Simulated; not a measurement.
# TiCs2Cl6, a composed functional: a self-consistent calculation at fixed positions

Program: an electronic-structure code (development build), plane waves with its own PAW datasets. The cell is strained, with displaced atoms. It was generated, and needn't be a real material.

## Input

Lengths are in Å, energies in eV and positions fractional. Keys for the starting density, mixing and convergence are left out.

```yaml
crystal:
  lattice:
    - [0.036844, 5.001938, 5.153545]
    - [5.275508, -0.109484, 5.299872]
    - [5.260942, 5.133698, -0.094917]
  atoms:
    - { symbol: Ti, position: [0.004366, 0.003706, 0.979358] }
    - { symbol: Cs, position: [0.275447, 0.199095, 0.257348] }
    - { symbol: Cs, position: [0.727002, 0.748627, 0.774958] }
    - { symbol: Cl, position: [0.744415, 0.212514, 0.232215] }
    - { symbol: Cl, position: [0.228813, 0.768397, 0.235523] }
    - { symbol: Cl, position: [0.269573, 0.740049, 0.758391] }
    - { symbol: Cl, position: [0.767229, 0.224927, 0.746133] }
    - { symbol: Cl, position: [0.194969, 0.229159, 0.773317] }
    - { symbol: Cl, position: [0.774273, 0.767165, 0.230141] }
kpoints:
  mp_grid: { grid: [2, 2, 2], shift: [0, 0, 0] }
magnetization:
  spin_polarized: false
scf:
  occupations: { method: fermi_dirac }
hamiltonian:
  pseudopotentials: { kind: paw }
  xc: { preset: r2scan0, exx: 0.247 }
basis:
  ecutwfc: 500
```

## Result

The hybrid ran on the mesh above. Its free energy and density were then corrected to a 3×3×3 mesh, by adding the change that an r2SCAN run showed between the two meshes.

- Free energy: -20394.2964 eV per cell, -2266.0329 eV per atom (its zero depends on the PAW datasets)
- Valence electrons: 72
- k-points at the start of the run: 8
- Spin: not polarised

Electrons near each atom are the smooth valence density's integral over a sphere (radii in Å: Ti 1.40, Cs 1.40, Cl 1.28). The spheres may overlap, only waves up to 11 Å⁻¹ are summed, and the values aren't ionic charges.

| Atom | Electrons |
|---|---|
| Ti 1 | 10.71 |
| Cs 2 | 6.68 |
| Cs 3 | 6.68 |
| Cl 4 | 6.23 |
| Cl 5 | 6.22 |
| Cl 6 | 6.20 |
| Cl 7 | 6.22 |
| Cl 8 | 6.28 |
| Cl 9 | 6.23 |

Long-wave Fourier components of the smooth valence density, as the integral over the cell of the density times exp(-iG·r), in electrons:

| h k l | d, Å | Re | Im |
|---|---|---|---|
| 0 1 0 | 6.124 | 16.2 | 0.45 |
| 0 0 1 | 6.103 | 13.7 | 1.14 |
| 1 1 1 | 5.954 | 15.0 | 1.52 |
| 1 0 0 | 5.898 | 11.4 | 0.14 |
| 1 1 0 | 5.270 | 9.73 | -1.96 |
| 0 1 1 | 5.250 | 9.31 | -0.82 |
| 1 0 1 | 5.118 | 8.83 | 2.25 |
| 0 1 -1 | 3.760 | 7.59 | 2.20 |
| 1 2 1 | 3.738 | 8.55 | -0.07 |
| 1 0 -1 | 3.701 | 7.86 | -1.12 |
| 1 1 2 | 3.673 | 7.82 | -0.67 |
| 1 -1 0 | 3.656 | 7.22 | 1.15 |
| 2 1 1 | 3.589 | 8.05 | -0.85 |
| 1 2 0 | 3.217 | 5.70 | -0.85 |

This state isn't known to be the ground state.
